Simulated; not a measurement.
# Lu2Te2O2, revPBE: a self-consistent calculation at fixed positions

Program: an electronic-structure code (development build), plane waves with its own PAW datasets. The cell is a known structure type with other elements put in, at an estimated volume, with no exact symmetry. It was generated, and needn't be a real material.

## Input

Lengths are in Å, energies in eV and positions fractional. Keys for the starting density, mixing and convergence are left out.

```yaml
crystal:
  lattice:
    - [3.91985886, 0.04283325, -0.07481488]
    - [0.04283325, 4.04208402, 0.04768631]
    - [-0.13680556, 0.08720027, 7.433962]
  atoms:
    - { symbol: Lu, position: [0.214534, 0.249959, 0.178416] }
    - { symbol: Lu, position: [0.728364, 0.75316, 0.820128] }
    - { symbol: Te, position: [0.264862, 0.259209, 0.648672] }
    - { symbol: Te, position: [0.7553, 0.739194, 0.373445] }
    - { symbol: O, position: [0.768309, 0.239875, 0.015296] }
    - { symbol: O, position: [0.248878, 0.800168, 0.015099] }
kpoints:
  mp_grid: { grid: [5, 5, 3], shift: [0.5, 0.0, 0.0] }
magnetization:
  spin_polarized: false
scf:
  occupations: { method: fermi_dirac }
  lower_state_search: "off"
hamiltonian:
  pseudopotentials: { kind: paw }
  xc: revpbe
basis:
  ecutwfc: 420
```

## Result

- Free energy: -44598.4354 eV per cell, -7433.0726 eV per atom (its zero depends on the PAW datasets)
- Energy extrapolated to zero smearing: -44598.3749 eV per cell
- Valence electrons: 94
- k-points at the start of the run: 38
- Spin: not polarised

Electrons near each atom are the smooth valence density's integral over a sphere (radii in Å: Lu 1.40, Te 1.40, O 0.95). The spheres may overlap, only waves up to 11 Å⁻¹ are summed, and the values aren't ionic charges.

| Atom | Electrons |
|---|---|
| Lu 1 | 22.97 |
| Lu 2 | 22.78 |
| Te 3 | 14.16 |
| Te 4 | 14.11 |
| O 5 | 5.65 |
| O 6 | 5.62 |

Long-wave Fourier components of the smooth valence density, as its integral over the cell times exp(-iG·r), in electrons:

| h k l | d, Å | Re | Im |
|---|---|---|---|
| 0 0 1 | 7.428 | 12.7 | 0.28 |
| 0 1 0 | 4.040 | 0.88 | -0.28 |
| 1 0 0 | 3.917 | 1.61 | 0.31 |
| 0 0 2 | 3.714 | -17.5 | -1.72 |
| 0 1 1 | 3.586 | -14.8 | -1.36 |
| 1 0 -1 | 3.520 | 18.6 | 5.92 |
| 0 1 -1 | 3.514 | 20.4 | -1.71 |
| 1 0 1 | 3.412 | -15.2 | -8.23 |
| 1 1 0 | 2.844 | -41.9 | -6.15 |
| 1 -1 0 | 2.782 | 41.2 | 4.39 |
| 0 1 2 | 2.768 | -40.9 | 1.80 |
| 1 0 -2 | 2.748 | 41.7 | 5.54 |
| 0 1 -2 | 2.702 | 43.3 | 2.12 |
| 1 1 -1 | 2.666 | 8.22 | -2.59 |

This state isn't known to be the ground state.
